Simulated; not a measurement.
# Cs2H6SnO6, r2SCAN: a self-consistent calculation at fixed positions

Program: an electronic-structure code (development build), plane waves with its own PAW datasets. The cell is a known structure type with other elements put in, then strained and with its atoms displaced. It was generated, and needn't be a real material.

## Input

Lengths are in Å, energies in eV and positions fractional. Keys for the starting density, mixing and convergence are left out.

```yaml
crystal:
  lattice:
    - [3.378712, 1.937263, 5.35547]
    - [-3.341956, 1.983418, 5.315587]
    - [0.05835, -3.890374, 5.324526]
  atoms:
    - { symbol: Cs, position: [0.312052, 0.33572, 0.337953] }
    - { symbol: Cs, position: [0.659972, 0.679187, 0.639999] }
    - { symbol: H, position: [0.408093, 0.18544, 0.854243] }
    - { symbol: H, position: [0.86835, 0.42962, 0.164921] }
    - { symbol: H, position: [0.167025, 0.881939, 0.410902] }
    - { symbol: H, position: [0.587636, 0.835477, 0.151801] }
    - { symbol: H, position: [0.154021, 0.586215, 0.82111] }
    - { symbol: H, position: [0.809834, 0.159805, 0.596496] }
    - { symbol: Sn, position: [0.999116, 0.015412, 0.995437] }
    - { symbol: O, position: [0.363393, 0.092116, 0.813885] }
    - { symbol: O, position: [0.795117, 0.380925, 0.075402] }
    - { symbol: O, position: [0.073163, 0.781742, 0.398743] }
    - { symbol: O, position: [0.629571, 0.913456, 0.209273] }
    - { symbol: O, position: [0.205896, 0.626812, 0.914506] }
    - { symbol: O, position: [0.92327, 0.211061, 0.631999] }
kpoints:
  mp_grid: { grid: [4, 4, 4], shift: [0.5, 0.0, 0.0] }
magnetization:
  spin_polarized: false
scf:
  occupations: { method: cold, width: 0.0243 }
  lower_state_search: "off"
hamiltonian:
  pseudopotentials: { kind: paw }
  xc: r2scan
basis:
  ecutwfc: 500
```

## Result

- Free energy: -20916.4221 eV per cell, -1394.4281 eV per atom (its zero depends on the PAW datasets)
- Energy extrapolated to zero smearing: -20916.4221 eV per cell
- Valence electrons: 74
- k-points at the start of the run: 32
- Spin: not polarised

Electrons near each atom are the smooth valence density's integral over a sphere (radii in Å: Cs 1.40, H 0.66, Sn 1.40, O 0.95). The spheres may overlap, only waves up to 11 Å⁻¹ are summed, and the values aren't ionic charges.

| Atom | Electrons |
|---|---|
| Cs 1 | 6.79 |
| Cs 2 | 6.81 |
| H 3 | 1.04 |
| H 4 | 0.71 |
| H 5 | 0.70 |
| H 6 | 1.09 |
| H 7 | 0.95 |
| H 8 | 0.76 |
| Sn 9 | 11.76 |
| O 10 | 5.79 |
| O 11 | 5.63 |
| O 12 | 5.62 |
| O 13 | 5.82 |
| O 14 | 5.75 |
| O 15 | 5.69 |

Long-wave Fourier components of the smooth valence density, as its integral over the cell times exp(-iG·r), in electrons:

| h k l | d, Å | Re | Im |
|---|---|---|---|
| 0 1 0 | 5.489 | 9.55 | -0.75 |
| 0 0 1 | 5.487 | 9.46 | 0.72 |
| 1 0 0 | 5.468 | 11.4 | -0.56 |
| 1 1 1 | 5.332 | 18.9 | 0.99 |
| 1 0 1 | 4.747 | 8.09 | 0.34 |
| 1 1 0 | 4.731 | 5.60 | -1.12 |
| 0 1 1 | 4.665 | 8.79 | -2.19 |
| 0 1 -1 | 3.393 | 1.71 | -2.67 |
| 1 -1 0 | 3.360 | 2.28 | 1.64 |
| 1 0 -1 | 3.353 | 0.30 | -1.20 |
| 2 1 1 | 3.310 | 2.88 | -0.57 |
| 1 1 2 | 3.295 | 1.31 | -1.42 |
| 1 2 1 | 3.290 | 1.58 | -1.31 |
| 1 -1 1 | 2.887 | -0.69 | 0.10 |

This state isn't known to be the ground state.
